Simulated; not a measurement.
# HF2ISnVIr2, r2SCAN: a self-consistent calculation at fixed positions

Program: an electronic-structure code (development build), plane waves with its own PAW datasets. The cell is a stack of two films. It was generated, and needn't be a real material.

## Input

Lengths are in Å, energies in eV and positions fractional. Keys for the starting density, mixing and convergence are left out.

```yaml
crystal:
  lattice:
    - [4.042721, -0.102758, 0.060659]
    - [-2.134059, 4.599771, -0.12671]
    - [0.110108, -0.159518, 7.684895]
  atoms:
    - { symbol: H, position: [0.450957, 0.748416, 0.022021] }
    - { symbol: F, position: [0.337826, 0.512278, 0.061387] }
    - { symbol: F, position: [0.151333, 0.132097, 0.473522] }
    - { symbol: I, position: [0.743903, 0.322648, 0.266535] }
    - { symbol: Sn, position: [0.90345, 0.711893, 0.591271] }
    - { symbol: V, position: [0.243083, 0.390478, 0.795374] }
    - { symbol: Ir, position: [0.573907, 0.055412, 0.696596] }
    - { symbol: Ir, position: [0.907434, 0.719844, 0.89692] }
kpoints:
  mp_grid: { grid: [5, 4, 3], shift: [0.0, 0.5, 0.5] }
magnetization:
  spin_polarized: false
scf:
  occupations: { method: fermi_dirac }
  lower_state_search: "off"
hamiltonian:
  pseudopotentials: { kind: paw }
  xc: r2scan
basis:
  ecutwfc: 500
```

## Result

- Free energy: -42009.7853 eV per cell, -5251.2232 eV per atom (its zero depends on the PAW datasets)
- Energy extrapolated to zero smearing: -42009.6839 eV per cell
- Valence electrons: 93
- k-points at the start of the run: 30
- Spin: not polarised

Electrons near each atom are the smooth valence density's integral over a sphere (radii in Å: H 0.66, F 0.96, I 1.40, Sn 1.40, V 1.40, Ir 1.40). The spheres may overlap, only waves up to 11 Å⁻¹ are summed, and the values aren't ionic charges.

| Atom | Electrons |
|---|---|
| H 1 | 0.69 |
| F 2 | 6.76 |
| F 3 | 6.69 |
| I 4 | 15.02 |
| Sn 5 | 12.52 |
| V 6 | 12.09 |
| Ir 7 | 15.91 |
| Ir 8 | 16.03 |

Long-wave Fourier components of the smooth valence density, as its integral over the cell times exp(-iG·r), in electrons:

| h k l | d, Å | Re | Im |
|---|---|---|---|
| 0 0 1 | 7.678 | -1.13 | 23.2 |
| 0 1 0 | 4.541 | -8.29 | -3.09 |
| 0 1 -1 | 3.981 | -0.56 | -0.16 |
| 0 1 1 | 3.841 | -28.6 | 15.6 |
| 0 0 2 | 3.839 | -12.0 | 0.81 |
| 1 -1 0 | 3.759 | -0.27 | -11.6 |
| 1 0 0 | 3.624 | 6.74 | 9.41 |
| 1 -1 1 | 3.434 | 2.76 | 13.7 |
| 1 -1 -1 | 3.321 | 3.97 | 0.03 |
| 1 0 1 | 3.288 | 3.63 | -2.98 |
| 1 0 -1 | 3.266 | -7.57 | -6.18 |
| 0 1 -2 | 2.993 | -1.30 | 23.8 |
| 0 1 2 | 2.874 | 2.94 | 12.9 |
| 1 -1 2 | 2.745 | 23.0 | 3.77 |

This state isn't known to be the ground state.
